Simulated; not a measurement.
# Sr2B2F8, r2SCAN: a self-consistent calculation at fixed positions

Program: an electronic-structure code (development build), plane waves with its own PAW datasets. The cell is a known structure type with other elements put in, at an estimated volume. It was generated, and needn't be a real material.

## Input

Lengths are in Å, energies in eV and positions fractional. Keys for the starting density, mixing and convergence are left out.

```yaml
crystal:
  lattice:
    - [3.550284, 3.251744, 0.0]
    - [3.550284, -3.251744, 0.0]
    - [0.0, 0.0, -7.053625]
  atoms:
    - { symbol: Sr, position: [0.6552, 0.3448, 0.75] }
    - { symbol: Sr, position: [0.3448, 0.6552, 0.25] }
    - { symbol: B, position: [0.1608, 0.8392, 0.75] }
    - { symbol: B, position: [0.8392, 0.1608, 0.25] }
    - { symbol: F, position: [0.292, 0.708, 0.9154] }
    - { symbol: F, position: [0.708, 0.292, 0.4154] }
    - { symbol: F, position: [0.708, 0.292, 0.0846] }
    - { symbol: F, position: [0.292, 0.708, 0.5846] }
    - { symbol: F, position: [0.1956, 0.1332, 0.75] }
    - { symbol: F, position: [0.8044, 0.8668, 0.25] }
    - { symbol: F, position: [0.1332, 0.1956, 0.25] }
    - { symbol: F, position: [0.8668, 0.8044, 0.75] }
kpoints:
  mp_grid: { grid: [4, 4, 3], shift: [0.5, 0.5, 0.0] }
magnetization:
  spin_polarized: false
scf:
  occupations: { method: fermi_dirac, width: 0.0404 }
  lower_state_search: "off"
hamiltonian:
  pseudopotentials: { kind: paw }
  xc: r2scan
basis:
  ecutwfc: 500
```

## Result

- Free energy: -13911.8878 eV per cell, -1159.3240 eV per atom (its zero depends on the PAW datasets)
- Energy extrapolated to zero smearing: -13911.8808 eV per cell
- Valence electrons: 82
- k-points at the start of the run: 12
- Spin: not polarised

Electrons near each atom are the smooth valence density's integral over a sphere (radii in Å: Sr 1.40, B 1.15, F 0.96). The spheres may overlap, only waves up to 11 Å⁻¹ are summed, and the values aren't ionic charges.

| Atom | Electrons |
|---|---|
| Sr 1 | 8.05 |
| Sr 2 | 8.05 |
| B 3 | 5.31 |
| B 4 | 5.31 |
| F 5 | 6.85 |
| F 6 | 6.85 |
| F 7 | 6.85 |
| F 8 | 6.85 |
| F 9 | 6.84 |
| F 10 | 6.84 |
| F 11 | 6.84 |
| F 12 | 6.84 |

Long-wave Fourier components of the smooth valence density, as its integral over the cell times exp(-iG·r), in electrons:

| h k l | d, Å | Re | Im |
|---|---|---|---|
| 0 1 0 | 4.796 | 0.46 | 0.00 |
| 1 0 0 | 4.796 | 0.46 | 0.00 |
| 0 1 1 | 3.966 | -6.91 | 0.00 |
| 0 1 -1 | 3.966 | 6.91 | 0.00 |
| 1 0 1 | 3.966 | 6.91 | 0.00 |
| 1 0 -1 | 3.966 | -6.91 | 0.00 |
| 1 1 0 | 3.550 | 25.7 | 0.00 |
| 0 0 2 | 3.527 | -25.4 | 0.00 |
| 1 -1 0 | 3.252 | -3.42 | 0.00 |
| 1 -1 1 | 2.953 | 13.0 | 0.00 |
| 1 -1 -1 | 2.953 | -13.0 | 0.00 |
| 0 1 2 | 2.841 | -9.41 | 0.00 |
| 0 1 -2 | 2.841 | -9.41 | 0.00 |
| 1 0 2 | 2.841 | -9.41 | 0.00 |

This state isn't known to be the ground state.
